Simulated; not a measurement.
# Sn2Ni2Co2, PBE with spin-orbit coupling: a self-consistent calculation at fixed positions

Program: an electronic-structure code (development build), plane waves with its own PAW datasets. The cell matches entry 1524150 of the Crystallography Open Database, at 1.039 times its volume per atom.

## Input

Lengths are in Å, energies in eV and positions fractional. Keys for the starting density, mixing and convergence are left out.

```yaml
crystal:
  lattice:
    - [2.086487, 3.613897, 0.0]
    - [-2.086487, 3.613897, 0.0]
    - [0.0, 0.0, 5.274963]
  atoms:
    - { symbol: Sn, position: [0.3333, 0.3334, 0.25] }
    - { symbol: Sn, position: [0.6666, 0.6667, 0.75] }
    - { symbol: Ni, position: [0.3333, 0.3334, 0.75] }
    - { symbol: Ni, position: [0.6666, 0.6667, 0.25] }
    - { symbol: Co, position: [0.0, 0.0, 0.0] }
    - { symbol: Co, position: [0.0, 0.0, 0.5] }
kpoints:
  mp_grid: { grid: [5, 5, 4], shift: [0.0, 0.0, 0.5] }
magnetization:
  noncollinear: true
  spin_orbit: true
scf:
  occupations: { method: fermi_dirac }
hamiltonian:
  pseudopotentials: { kind: paw_fr }
  xc: pbe
basis:
  ecutwfc: 420
```

## Result

- Free energy: -33985.4865 eV per cell, -5664.2477 eV per atom (its zero depends on the PAW datasets)
- Energy extrapolated to zero smearing: -33985.3937 eV per cell
- Valence electrons: 98
- k-points at the start of the run: 18
- Spin: spinor wavefunctions, with every site's spin moment under 0.01 μB

Electrons near each atom are the smooth valence density's integral over a sphere (radii in Å: Sn 1.40, Ni 1.38, Co 1.39). The spheres may overlap, only waves up to 11 Å⁻¹ are summed, and the values aren't ionic charges.

| Atom | Electrons |
|---|---|
| Sn 1 | 12.68 |
| Sn 2 | 12.68 |
| Ni 3 | 18.09 |
| Ni 4 | 18.09 |
| Co 5 | 16.77 |
| Co 6 | 16.77 |

Long-wave Fourier components of the smooth valence density, as its integral over the cell times exp(-iG·r), in electrons:

| h k l | d, Å | Re | Im |
|---|---|---|---|
| 1 0 0 | 3.614 | 3.31 | -0.01 |
| 0 1 0 | 3.614 | 3.31 | 0.01 |
| 1 1 0 | 3.614 | 3.32 | 0.00 |
| 0 1 1 | 2.981 | 9.53 | 0.00 |
| 0 1 -1 | 2.981 | -9.53 | 0.00 |
| 1 0 1 | 2.981 | 9.53 | 0.00 |
| 1 0 -1 | 2.981 | -9.53 | 0.00 |
| 1 1 1 | 2.981 | -9.53 | 0.00 |
| 1 1 -1 | 2.981 | 9.53 | 0.00 |
| 0 0 2 | 2.638 | -16.5 | 0.00 |
| 0 1 2 | 2.130 | 36.8 | -0.01 |
| 0 1 -2 | 2.130 | 36.8 | -0.01 |
| 1 0 2 | 2.130 | 36.8 | 0.01 |
| 1 0 -2 | 2.130 | 36.8 | 0.01 |

A later search on this cell and these settings reached a state 3.9 meV per atom lower, so the state above isn't the ground state.
